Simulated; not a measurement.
# S4Nb4, a composed functional: a self-consistent calculation at fixed positions

Program: an electronic-structure code (development build), plane waves with its own PAW datasets. The cell is a known structure type with other elements put in, at an estimated volume. It was generated, and needn't be a real material.

## Input

Lengths are in Å, energies in eV and positions fractional. Keys for the starting density, mixing and convergence are left out.

```yaml
crystal:
  lattice:
    - [5.96721065, 0.0, 0.0]
    - [0.0, 3.37401174, 0.0]
    - [0.0, 0.0, 5.93764919]
  atoms:
    - { symbol: S, position: [0.22, 0.25, 0.42] }
    - { symbol: S, position: [0.28, 0.75, 0.92] }
    - { symbol: S, position: [0.72, 0.25, 0.08] }
    - { symbol: S, position: [0.78, 0.75, 0.58] }
    - { symbol: Nb, position: [0.01, 0.25, 0.81] }
    - { symbol: Nb, position: [0.49, 0.75, 0.31] }
    - { symbol: Nb, position: [0.51, 0.25, 0.69] }
    - { symbol: Nb, position: [0.99, 0.75, 0.19] }
kpoints:
  mp_grid: { grid: [3, 5, 3], shift: [0.5, 0.5, 0.5] }
magnetization:
  spin_polarized: false
scf:
  occupations: { method: fermi_dirac }
  lower_state_search: "off"
hamiltonian:
  pseudopotentials: { kind: paw }
  xc: { exchange: { rpbe: 0.51, pbe: 0.49 }, correlation: pbe }
basis:
  ecutwfc: 420
```

## Result

- Free energy: -21845.0982 eV per cell, -2730.6373 eV per atom (its zero depends on the PAW datasets)
- Energy extrapolated to zero smearing: -21845.0367 eV per cell
- Valence electrons: 76
- k-points at the start of the run: 12
- Spin: not polarised

Electrons near each atom are the smooth valence density's integral over a sphere (radii in Å: S 1.32, Nb 1.40). The spheres may overlap, only waves up to 11 Å⁻¹ are summed, and the values aren't ionic charges.

| Atom | Electrons |
|---|---|
| S 1 | 5.86 |
| S 2 | 5.86 |
| S 3 | 5.86 |
| S 4 | 5.86 |
| Nb 5 | 11.79 |
| Nb 6 | 11.79 |
| Nb 7 | 11.79 |
| Nb 8 | 11.79 |

Long-wave Fourier components of the smooth valence density, as the integral over the cell of the density times exp(-iG·r), in electrons:

| h k l | d, Å | Re | Im |
|---|---|---|---|
| 1 0 1 | 4.209 | 11.0 | 0.00 |
| 1 0 -1 | 4.209 | 11.0 | 0.00 |
| 2 0 0 | 2.984 | 17.3 | 0.00 |
| 0 0 2 | 2.969 | -13.9 | 0.00 |
| 0 1 1 | 2.933 | 19.9 | 0.00 |
| 0 1 -1 | 2.933 | -19.9 | 0.00 |
| 2 0 1 | 2.666 | 1.33 | 0.00 |
| 2 0 -1 | 2.666 | -1.33 | 0.00 |
| 1 0 2 | 2.658 | 7.86 | 0.00 |
| 1 0 -2 | 2.658 | -7.86 | 0.00 |
| 1 1 1 | 2.633 | 6.44 | 0.00 |
| 1 1 -1 | 2.633 | 6.44 | 0.00 |
| 1 -1 1 | 2.633 | -6.44 | 0.00 |
| 1 -1 -1 | 2.633 | -6.44 | 0.00 |

This state isn't known to be the ground state.
